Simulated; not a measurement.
# Mn2Ir2, r2SCAN0: a self-consistent calculation at fixed positions

Program: an electronic-structure code (development build), plane waves with its own PAW datasets. The cell is strained, with displaced atoms. It was generated, and needn't be a real material.

## Input

Lengths are in Å, energies in eV and positions fractional. Keys for the starting density, mixing and convergence are left out.

```yaml
crystal:
  lattice:
    - [3.825791, 0.002107, -0.00046]
    - [0.002107, 3.803827, -0.038073]
    - [-0.000435, -0.035979, 3.481799]
  atoms:
    - { symbol: Mn, position: [0.994865, 0.501001, 0.49321] }
    - { symbol: Mn, position: [0.516491, 0.007563, 0.492846] }
    - { symbol: Ir, position: [0.984359, 0.002877, 0.996348] }
    - { symbol: Ir, position: [0.497917, 0.498203, 0.010011] }
kpoints:
  mp_grid: { grid: [3, 3, 4], shift: [0, 0, 0] }
magnetization:
  spin_polarized: false
scf:
  occupations: { method: gaussian, width: 0.0775 }
hamiltonian:
  pseudopotentials: { kind: paw }
  xc: r2scan0
basis:
  ecutwfc: 500
```

## Result

The hybrid ran on the mesh above. Its free energy and density were then corrected to a 5×5×5 mesh, by adding the change that an r2SCAN run showed between the two meshes.

- Free energy: -31689.5654 eV per cell, -7922.3914 eV per atom (its zero depends on the PAW datasets)
- Valence electrons: 64
- k-points at the start of the run: 19
- Spin: not polarised

Electrons near each atom are the smooth valence density's integral over a sphere (radii in Å: Mn 1.40, Ir 1.40). The spheres may overlap, only waves up to 11 Å⁻¹ are summed, and the values aren't ionic charges.

| Atom | Electrons |
|---|---|
| Mn 1 | 15.04 |
| Mn 2 | 15.06 |
| Ir 3 | 16.35 |
| Ir 4 | 16.35 |

Long-wave Fourier components of the smooth valence density, as its integral over the cell times exp(-iG·r), in electrons:

| h k l | d, Å | Re | Im |
|---|---|---|---|
| 1 0 0 | 3.826 | 0.03 | 2.64 |
| 0 1 0 | 3.803 | -0.04 | -0.84 |
| 0 0 1 | 3.481 | 0.06 | -1.45 |
| 1 1 0 | 2.699 | -1.54 | 2.14 |
| 1 -1 0 | 2.696 | -1.67 | 1.22 |
| 0 1 -1 | 2.594 | 0.03 | -0.57 |
| 1 0 -1 | 2.575 | -0.09 | -1.30 |
| 1 0 1 | 2.575 | -0.04 | 0.18 |
| 0 1 1 | 2.542 | -0.01 | 0.83 |
| 1 1 -1 | 2.148 | 28.5 | -0.76 |
| 1 -1 1 | 2.146 | 28.5 | 1.06 |
| 1 1 1 | 2.118 | 28.0 | 0.12 |
| 1 -1 -1 | 2.117 | 28.0 | 0.16 |
| 2 0 0 | 1.913 | 24.2 | 0.15 |

This state isn't known to be the ground state.
